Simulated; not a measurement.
# Cl2Sc2, PBE: a self-consistent calculation at fixed positions

Program: an electronic-structure code (development build), plane waves with its own PAW datasets. The cell matches entry 4343683 of the Crystallography Open Database, at 1.041 times its volume per atom.

## Input

Lengths are in Å, energies in eV and positions fractional. Keys for the starting density, mixing and convergence are left out.

```yaml
crystal:
  lattice:
    - [3.520135, 0.0, 0.0]
    - [-1.760067, 3.04853, 0.0]
    - [-1.760067, 1.016177, 9.024165]
  atoms:
    - { symbol: Cl, position: [0.3914, 0.6086, 0.1742] }
    - { symbol: Cl, position: [0.6086, 0.3914, 0.8258] }
    - { symbol: Sc, position: [0.2137, 0.7863, 0.6411] }
    - { symbol: Sc, position: [0.7863, 0.2137, 0.3589] }
kpoints:
  mp_grid: { grid: [6, 6, 2], shift: [0.0, 0.0, 0.5] }
magnetization:
  spin_polarized: false
scf:
  occupations: { method: fermi_dirac }
  lower_state_search: "off"
hamiltonian:
  pseudopotentials: { kind: paw }
  xc: pbe
basis:
  ecutwfc: 420
```

## Result

- Free energy: -6436.3193 eV per cell, -1609.0798 eV per atom (its zero depends on the PAW datasets)
- Energy extrapolated to zero smearing: -6436.2232 eV per cell
- Valence electrons: 36
- k-points at the start of the run: 21
- Spin: not polarised

Electrons near each atom are the smooth valence density's integral over a sphere (radii in Å: Cl 1.28, Sc 1.40). The spheres may overlap, only waves up to 11 Å⁻¹ are summed, and the values aren't ionic charges.

| Atom | Electrons |
|---|---|
| Cl 1 | 6.25 |
| Cl 2 | 6.25 |
| Sc 3 | 9.44 |
| Sc 4 | 9.44 |

Long-wave Fourier components of the smooth valence density, as its integral over the cell times exp(-iG·r), in electrons:

| h k l | d, Å | Re | Im |
|---|---|---|---|
| 0 0 1 | 9.024 | -6.91 | 0.00 |
| 0 0 2 | 4.512 | -9.03 | 0.00 |
| 0 1 0 | 3.029 | -2.64 | 0.00 |
| 1 0 0 | 3.029 | -2.64 | 0.00 |
| 1 -1 -1 | 3.029 | -2.64 | 0.00 |
| 0 0 3 | 3.008 | 4.06 | 0.00 |
| 0 1 1 | 2.974 | -9.74 | 0.00 |
| 1 0 -1 | 2.974 | -9.74 | 0.00 |
| 1 -1 0 | 2.974 | -9.74 | 0.00 |
| 0 1 -1 | 2.780 | 1.47 | 0.00 |
| 1 -1 -2 | 2.780 | 1.47 | 0.00 |
| 1 0 1 | 2.780 | 1.47 | 0.00 |
| 0 1 2 | 2.656 | 15.8 | 0.00 |
| 1 0 -2 | 2.656 | 15.8 | 0.00 |

This state isn't known to be the ground state.
